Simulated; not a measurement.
# Te2Ni2, BLYP: a self-consistent calculation at fixed positions

Program: an electronic-structure code (development build), plane waves with its own PAW datasets. The cell is a known structure type with other elements put in, at an estimated volume. It was generated, and needn't be a real material.

## Input

Lengths are in Å, energies in eV and positions fractional. Keys for the starting density, mixing and convergence are left out.

```yaml
crystal:
  lattice:
    - [0.0, 3.89104039, 0.0]
    - [3.37102387, -1.94552019, 0.0]
    - [-1.12107551, 1.94552019, -6.54173097]
  atoms:
    - { symbol: Te, position: [0.598, 0.902, 0.706] }
    - { symbol: Te, position: [0.402, 0.098, 0.294] }
    - { symbol: Ni, position: [0.87, 0.629, 0.889] }
    - { symbol: Ni, position: [0.13, 0.371, 0.111] }
kpoints:
  mp_grid: { grid: [5, 5, 3], shift: [0.0, 0.0, 0.0] }
magnetization:
  spin_polarized: false
scf:
  occupations: { method: fermi_dirac, width: 0.0507 }
  lower_state_search: "off"
hamiltonian:
  pseudopotentials: { kind: paw }
  xc: blyp
basis:
  ecutwfc: 420
```

## Result

- Free energy: -25691.1530 eV per cell, -6422.7883 eV per atom (its zero depends on the PAW datasets)
- Energy extrapolated to zero smearing: -25691.1449 eV per cell
- Valence electrons: 68
- k-points at the start of the run: 38
- Spin: not polarised

Electrons near each atom are the smooth valence density's integral over a sphere (radii in Å: Te 1.40, Ni 1.38). The spheres may overlap, only waves up to 11 Å⁻¹ are summed, and the values aren't ionic charges.

| Atom | Electrons |
|---|---|
| Te 1 | 14.14 |
| Te 2 | 14.14 |
| Ni 3 | 17.59 |
| Ni 4 | 17.59 |

Long-wave Fourier components of the smooth valence density, as its integral over the cell times exp(-iG·r), in electrons:

| h k l | d, Å | Re | Im |
|---|---|---|---|
| 0 0 1 | 6.542 | 18.2 | 0.00 |
| 0 1 0 | 3.323 | -3.05 | 0.00 |
| 1 0 0 | 3.321 | 2.92 | 0.00 |
| 1 -1 1 | 3.321 | 2.92 | 0.00 |
| 0 0 2 | 3.271 | -12.3 | 0.00 |
| 0 1 -1 | 3.188 | 4.84 | 0.00 |
| 1 0 1 | 3.188 | -5.02 | 0.00 |
| 1 -1 0 | 3.188 | -5.02 | 0.00 |
| 0 1 1 | 2.779 | -39.6 | 0.00 |
| 1 0 -1 | 2.778 | 39.6 | 0.00 |
| 1 -1 2 | 2.778 | 39.6 | 0.00 |
| 1 0 2 | 2.557 | 1.05 | 0.00 |
| 1 -1 -1 | 2.557 | 1.05 | 0.00 |
| 0 1 -2 | 2.557 | -1.17 | 0.00 |

This state isn't known to be the ground state.
